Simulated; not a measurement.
# AlF5Cu, a composed functional: a self-consistent calculation at fixed positions

Program: an electronic-structure code (development build), plane waves with its own PAW datasets. The cell is a known structure type with other elements put in, at an estimated volume. It was generated, and needn't be a real material.

## Input

Lengths are in Å, energies in eV and positions fractional. Keys for the starting density, mixing and convergence are left out.

```yaml
crystal:
  lattice:
    - [5.36995523, 0.0, 0.0]
    - [0.03118603, 4.82956459, 0.0]
    - [-0.54824764, -1.08374889, 3.38448772]
  atoms:
    - { symbol: Al, position: [0.0, 0.0, 0.0] }
    - { symbol: F, position: [0.1389, 0.2717, 0.8031] }
    - { symbol: F, position: [0.8611, 0.7283, 0.1969] }
    - { symbol: F, position: [0.5, 0.5, 0.5] }
    - { symbol: F, position: [0.686, 0.1416, 0.8871] }
    - { symbol: F, position: [0.314, 0.8584, 0.1129] }
    - { symbol: Cu, position: [0.5, 0.5, 0.0] }
kpoints:
  mp_grid: { grid: [4, 4, 5], shift: [0.0, 0.0, 0.5] }
magnetization:
  spin_polarized: false
scf:
  occupations: { method: fermi_dirac }
  lower_state_search: "off"
hamiltonian:
  pseudopotentials: { kind: paw }
  xc: { exchange: r2scan, correlation: pbesol }
basis:
  ecutwfc: 500
```

## Result

- Free energy: -11238.2770 eV per cell, -1605.4681 eV per atom (its zero depends on the PAW datasets)
- Energy extrapolated to zero smearing: -11238.2520 eV per cell
- Valence electrons: 57
- k-points at the start of the run: 42
- Spin: not polarised

Electrons near each atom are the smooth valence density's integral over a sphere (radii in Å: Al 1.40, F 0.96, Cu 1.40). The spheres may overlap, only waves up to 11 Å⁻¹ are summed, and the values aren't ionic charges.

| Atom | Electrons |
|---|---|
| Al 1 | 2.87 |
| F 2 | 6.76 |
| F 3 | 6.76 |
| F 4 | 6.82 |
| F 5 | 6.78 |
| F 6 | 6.78 |
| Cu 7 | 19.33 |

Long-wave Fourier components of the smooth valence density, as its integral over the cell times exp(-iG·r), in electrons:

| h k l | d, Å | Re | Im |
|---|---|---|---|
| 1 0 0 | 5.303 | -19.0 | 0.00 |
| 0 1 0 | 4.599 | -15.4 | 0.00 |
| 1 -1 0 | 3.549 | 18.3 | 0.00 |
| 1 1 0 | 3.404 | 17.0 | 0.00 |
| 0 0 1 | 3.385 | 22.5 | 0.00 |
| 0 1 -1 | 3.238 | -20.4 | 0.00 |
| 1 0 -1 | 3.082 | -10.9 | 0.00 |
| 1 1 -1 | 2.926 | 10.5 | 0.00 |
| 1 0 1 | 2.668 | -7.83 | 0.00 |
| 2 0 0 | 2.651 | 9.81 | 0.00 |
| 1 -1 1 | 2.625 | -5.64 | 0.00 |
| 0 1 1 | 2.399 | 9.97 | 0.00 |
| 2 -1 0 | 2.340 | -7.06 | 0.00 |
| 1 -1 -1 | 2.305 | 11.7 | 0.00 |

This state isn't known to be the ground state.
